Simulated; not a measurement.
# Bi8Ni4, PBE: a self-consistent calculation at fixed positions

Program: an electronic-structure code (development build), plane waves with its own PAW datasets. The cell is a known structure type with other elements put in, then strained and with its atoms displaced. It was generated, and needn't be a real material.

## Input

Lengths are in Å, energies in eV and positions fractional. Keys for the starting density, mixing and convergence are left out.

```yaml
crystal:
  lattice:
    - [6.778443, -0.032397, 0.064247]
    - [-0.031806, 6.759742, 0.030834]
    - [-3.115878, 0.043127, 6.067269]
  atoms:
    - { symbol: Bi, position: [0.369773, 0.351636, 0.214935] }
    - { symbol: Bi, position: [0.621529, 0.860746, 0.314713] }
    - { symbol: Bi, position: [0.639488, 0.658234, 0.832202] }
    - { symbol: Bi, position: [0.349916, 0.165796, 0.669126] }
    - { symbol: Bi, position: [0.135436, 0.645511, 0.347404] }
    - { symbol: Bi, position: [0.836294, 0.139851, 0.137783] }
    - { symbol: Bi, position: [0.844247, 0.339829, 0.631307] }
    - { symbol: Bi, position: [0.164271, 0.859367, 0.833962] }
    - { symbol: Ni, position: [0.263489, 0.00484, 0.316492] }
    - { symbol: Ni, position: [0.707518, 0.509465, 0.207569] }
    - { symbol: Ni, position: [0.730983, 0.987638, 0.705767] }
    - { symbol: Ni, position: [0.2828, 0.493265, 0.786726] }
kpoints:
  mp_grid: { grid: [3, 3, 3], shift: [0.0, 0.5, 0.5] }
magnetization:
  spin_polarized: false
scf:
  occupations: { method: fermi_dirac }
  lower_state_search: "off"
hamiltonian:
  pseudopotentials: { kind: paw }
  xc: pbe
basis:
  ecutwfc: 420
```

## Result

- Free energy: -122529.9605 eV per cell, -10210.8300 eV per atom (its zero depends on the PAW datasets)
- Energy extrapolated to zero smearing: -122529.8542 eV per cell
- Valence electrons: 192
- k-points at the start of the run: 14
- Spin: not polarised

Electrons near each atom are the smooth valence density's integral over a sphere (radii in Å: Bi 1.40, Ni 1.38). The spheres may overlap, only waves up to 11 Å⁻¹ are summed, and the values aren't ionic charges.

| Atom | Electrons |
|---|---|
| Bi 1 | 12.94 |
| Bi 2 | 12.96 |
| Bi 3 | 12.95 |
| Bi 4 | 13.01 |
| Bi 5 | 12.87 |
| Bi 6 | 12.84 |
| Bi 7 | 12.85 |
| Bi 8 | 12.86 |
| Ni 9 | 17.75 |
| Ni 10 | 17.72 |
| Ni 11 | 17.70 |
| Ni 12 | 17.70 |

Long-wave Fourier components of the smooth valence density, as its integral over the cell times exp(-iG·r), in electrons:

| h k l | d, Å | Re | Im |
|---|---|---|---|
| 0 1 0 | 6.759 | 1.68 | -0.33 |
| 0 0 1 | 6.096 | -6.53 | -0.71 |
| 1 0 0 | 6.059 | -16.1 | -0.33 |
| 1 0 -1 | 5.786 | -3.44 | 4.24 |
| 0 1 1 | 4.548 | -13.0 | 5.90 |
| 1 -1 0 | 4.521 | 5.13 | 0.93 |
| 0 1 -1 | 4.506 | -12.0 | 1.97 |
| 1 1 0 | 4.502 | 2.13 | 0.82 |
| 1 -1 -1 | 4.424 | 43.9 | 2.72 |
| 1 1 -1 | 4.368 | 41.7 | -0.56 |
| 1 0 1 | 3.571 | 0.20 | 7.43 |
| 1 0 -2 | 3.404 | -21.8 | 6.19 |
| 2 0 -1 | 3.384 | 8.75 | 3.91 |
| 0 2 0 | 3.380 | 35.8 | 1.66 |

This state isn't known to be the ground state.
